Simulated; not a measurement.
# Ga15N16, r2SCAN: a self-consistent calculation at fixed positions

Program: an electronic-structure code (development build), plane waves with its own PAW datasets. The cell is a crystal's, with a point defect. It was generated, and needn't be a real material. It carries a charge of -1 e.

## Input

Lengths are in Å, energies in eV and positions fractional. Keys for the starting density, mixing and convergence are left out.

```yaml
crystal:
  lattice:
    - [6.42643188, 0.0, 0.0]
    - [-3.21321594, 5.56545327, 0.0]
    - [0.0, 0.0, 10.37868749]
  atoms:
    - { symbol: Ga, position: [0.166666667, 0.833333333, 0.5] }
    - { symbol: Ga, position: [0.166666667, 0.333333333, 0.0] }
    - { symbol: Ga, position: [0.166666667, 0.333333333, 0.5] }
    - { symbol: Ga, position: [0.666666667, 0.833333333, 0.0] }
    - { symbol: Ga, position: [0.666666667, 0.833333333, 0.5] }
    - { symbol: Ga, position: [0.666666667, 0.333333333, 0.0] }
    - { symbol: Ga, position: [0.666666667, 0.333333333, 0.5] }
    - { symbol: Ga, position: [0.333333333, 0.666666667, 0.25] }
    - { symbol: Ga, position: [0.333333333, 0.666666667, 0.75] }
    - { symbol: Ga, position: [0.333333333, 0.166666667, 0.25] }
    - { symbol: Ga, position: [0.333333333, 0.166666667, 0.75] }
    - { symbol: Ga, position: [0.833333333, 0.666666667, 0.25] }
    - { symbol: Ga, position: [0.833333333, 0.666666667, 0.75] }
    - { symbol: Ga, position: [0.833333333, 0.166666667, 0.25] }
    - { symbol: Ga, position: [0.833333333, 0.166666667, 0.75] }
    - { symbol: "N", position: [0.166666667, 0.833333333, 0.188188445], spin: 0.5 }
    - { symbol: "N", position: [0.166666667, 0.833333333, 0.6895] }
    - { symbol: "N", position: [0.166666667, 0.333333333, 0.1895] }
    - { symbol: "N", position: [0.166666667, 0.333333333, 0.6895] }
    - { symbol: "N", position: [0.666666667, 0.833333333, 0.1895] }
    - { symbol: "N", position: [0.666666667, 0.833333333, 0.6895] }
    - { symbol: "N", position: [0.666666667, 0.333333333, 0.1895] }
    - { symbol: "N", position: [0.666666667, 0.333333333, 0.6895] }
    - { symbol: "N", position: [0.333333333, 0.666666667, 0.4395] }
    - { symbol: "N", position: [0.332174965, 0.667825035, 0.939920488], spin: 0.5 }
    - { symbol: "N", position: [0.333333333, 0.166666667, 0.4395] }
    - { symbol: "N", position: [0.332174965, 0.164349931, 0.939920488], spin: 0.5 }
    - { symbol: "N", position: [0.833333333, 0.666666667, 0.4395] }
    - { symbol: "N", position: [0.835650069, 0.667825035, 0.939920488], spin: 0.5 }
    - { symbol: "N", position: [0.833333333, 0.166666667, 0.4395] }
    - { symbol: "N", position: [0.833333333, 0.166666667, 0.9395] }
kpoints:
  mp_grid: { grid: [3, 3, 2], shift: [0.0, 0.0, 0.5] }
magnetization:
  spin_polarized: true
scf:
  occupations: { method: fermi_dirac, width: 0.0517 }
hamiltonian:
  pseudopotentials: { kind: paw }
  xc: r2scan
basis:
  ecutwfc: 500
total_charge: -1
```

## Result

- Free energy: -63014.9529 eV per cell, -2032.7404 eV per atom (its zero depends on the PAW datasets)
- Energy extrapolated to zero smearing: -63014.9522 eV per cell
- Valence electrons: 276
- k-points at the start of the run: 4
- Spin: collinear

Electrons near each atom are the smooth valence density's integral over a sphere (radii in Å: Ga 1.40, N 1.02). The spheres may overlap, only waves up to 11 Å⁻¹ are summed, and the values aren't ionic charges. The spin moments are the program's own, from other spheres that don't overlap.

| Atom | Electrons | Spin moment, μB |
|---|---|---|
| Ga 1 | 12.90 | 0.00 |
| Ga 2 | 12.86 | 0.00 |
| Ga 3 | 12.91 | 0.00 |
| Ga 4 | 12.86 | 0.00 |
| Ga 5 | 12.91 | 0.00 |
| Ga 6 | 12.86 | 0.00 |
| Ga 7 | 12.91 | 0.00 |
| Ga 8 | 12.90 | 0.00 |
| Ga 9 | 12.89 | 0.00 |
| Ga 10 | 12.90 | 0.00 |
| Ga 11 | 12.89 | 0.00 |
| Ga 12 | 12.90 | 0.00 |
| Ga 13 | 12.89 | 0.00 |
| Ga 14 | 12.91 | 0.00 |
| Ga 15 | 12.91 | 0.00 |
| N 16 | 4.83 | 0.27 |
| N 17 | 5.03 | 0.01 |
| N 18 | 5.03 | -0.01 |
| N 19 | 5.03 | 0.00 |
| N 20 | 5.03 | -0.01 |
| N 21 | 5.03 | 0.00 |
| N 22 | 5.03 | -0.01 |
| N 23 | 5.03 | 0.00 |
| N 24 | 5.03 | 0.01 |
| N 25 | 4.79 | 0.46 |
| N 26 | 5.03 | 0.01 |
| N 27 | 4.79 | 0.46 |
| N 28 | 5.03 | 0.01 |
| N 29 | 4.79 | 0.46 |
| N 30 | 5.03 | 0.00 |
| N 31 | 5.03 | -0.01 |

Long-wave Fourier components of the smooth valence density, as the integral over the cell of the density times exp(-iG·r), in electrons:

| h k l | d, Å | Re | Im |
|---|---|---|---|
| 0 0 1 | 10.379 | -12.3 | -0.07 |
| 1 0 0 | 5.566 | -5.50 | 9.65 |
| 1 -1 0 | 5.566 | 5.50 | 9.65 |
| 0 1 0 | 5.566 | -5.50 | -9.65 |
| 0 0 2 | 5.189 | -11.0 | -0.17 |
| 1 0 1 | 4.905 | -5.33 | 9.38 |
| 1 0 -1 | 4.905 | -5.31 | 9.32 |
| 1 -1 1 | 4.905 | 5.31 | 9.32 |
| 1 -1 -1 | 4.905 | 5.33 | 9.38 |
| 0 1 1 | 4.905 | -5.31 | -9.32 |
| 0 1 -1 | 4.905 | -5.33 | -9.38 |
| 1 0 2 | 3.795 | -4.95 | 8.63 |
| 1 0 -2 | 3.795 | -4.84 | 8.55 |
| 1 -1 2 | 3.795 | 4.84 | 8.55 |

This state isn't known to be the ground state.
